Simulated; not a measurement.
# F4V2, PBE with spin-orbit coupling: a self-consistent calculation at fixed positions

Program: an electronic-structure code (development build), plane waves with its own PAW datasets. The cell matches entry 1536149 of the Crystallography Open Database, at 0.999 times its volume per atom.

## Input

Lengths are in Å, energies in eV and positions fractional. Keys for the starting density, mixing and convergence are left out.

```yaml
crystal:
  lattice:
    - [4.80190516, 0.0, 0.0]
    - [0.0, 4.80190516, 0.0]
    - [0.0, 0.0, 3.23426258]
  atoms:
    - { symbol: F, position: [0.305, 0.305, 0.0] }
    - { symbol: F, position: [0.195, 0.805, 0.5] }
    - { symbol: F, position: [0.695, 0.695, 0.0] }
    - { symbol: F, position: [0.805, 0.195, 0.5] }
    - { symbol: V, position: [0.0, 0.0, 0.0], spin: 2, spin_axis: [0.0, 0.0, 1.0] }
    - { symbol: V, position: [0.5, 0.5, 0.5], spin: -2, spin_axis: [0.0, 0.0, 1.0] }
kpoints:
  mp_grid: { grid: [4, 4, 6], shift: [0.5, 0.5, 0.0] }
magnetization:
  noncollinear: true
  spin_orbit: true
scf:
  occupations: { method: fermi_dirac }
hamiltonian:
  pseudopotentials: { kind: paw_fr }
  xc: pbe
basis:
  ecutwfc: 420
```

## Result

- Free energy: -9062.0575 eV per cell, -1510.3429 eV per atom (its zero depends on the PAW datasets)
- Energy extrapolated to zero smearing: -9062.0571 eV per cell
- Valence electrons: 54
- k-points at the start of the run: 12
- Spin: spinor wavefunctions
- Total spin moment of the cell: about (0.0, 0.0, 0.0) μB

Electrons near each atom are the smooth valence density's integral over a sphere (radii in Å: F 0.96, V 1.40). The spheres may overlap, only waves up to 11 Å⁻¹ are summed, and the values aren't ionic charges. The spin moments are the program's own, under a smooth weight round each atom that overlaps its neighbours', so an atom can show some of a neighbour's spin and they needn't add up to the total.

| Atom | Electrons | Spin moment (x, y, z), μB |
|---|---|---|
| F 1 | 6.75 | 0.00, 0.00, -0.09 |
| F 2 | 6.75 | 0.00, 0.00, 0.09 |
| F 3 | 6.75 | 0.00, 0.00, -0.09 |
| F 4 | 6.75 | 0.00, 0.00, 0.09 |
| V 5 | 12.27 | 0.00, 0.00, 2.39 |
| V 6 | 12.27 | 0.00, 0.00, -2.39 |

Long-wave Fourier components of the smooth valence density, as its integral over the cell times exp(-iG·r), in electrons:

| h k l | d, Å | Re | Im |
|---|---|---|---|
| 1 1 0 | 3.396 | 20.7 | 0.00 |
| 1 -1 0 | 3.396 | 20.7 | 0.00 |
| 0 1 1 | 2.683 | 8.57 | 0.00 |
| 0 1 -1 | 2.683 | 8.57 | 0.00 |
| 1 0 1 | 2.683 | 8.57 | 0.00 |
| 1 0 -1 | 2.683 | 8.57 | 0.00 |
| 0 2 0 | 2.401 | -0.40 | 0.00 |
| 2 0 0 | 2.401 | -0.40 | 0.00 |
| 1 1 1 | 2.342 | -16.4 | 0.00 |
| 1 1 -1 | 2.342 | -16.4 | 0.00 |
| 1 -1 1 | 2.342 | 16.4 | 0.00 |
| 1 -1 -1 | 2.342 | 16.4 | 0.00 |
| 1 2 0 | 2.147 | 10.3 | 0.00 |
| 1 -2 0 | 2.147 | -10.3 | 0.00 |

This state isn't known to be the ground state.
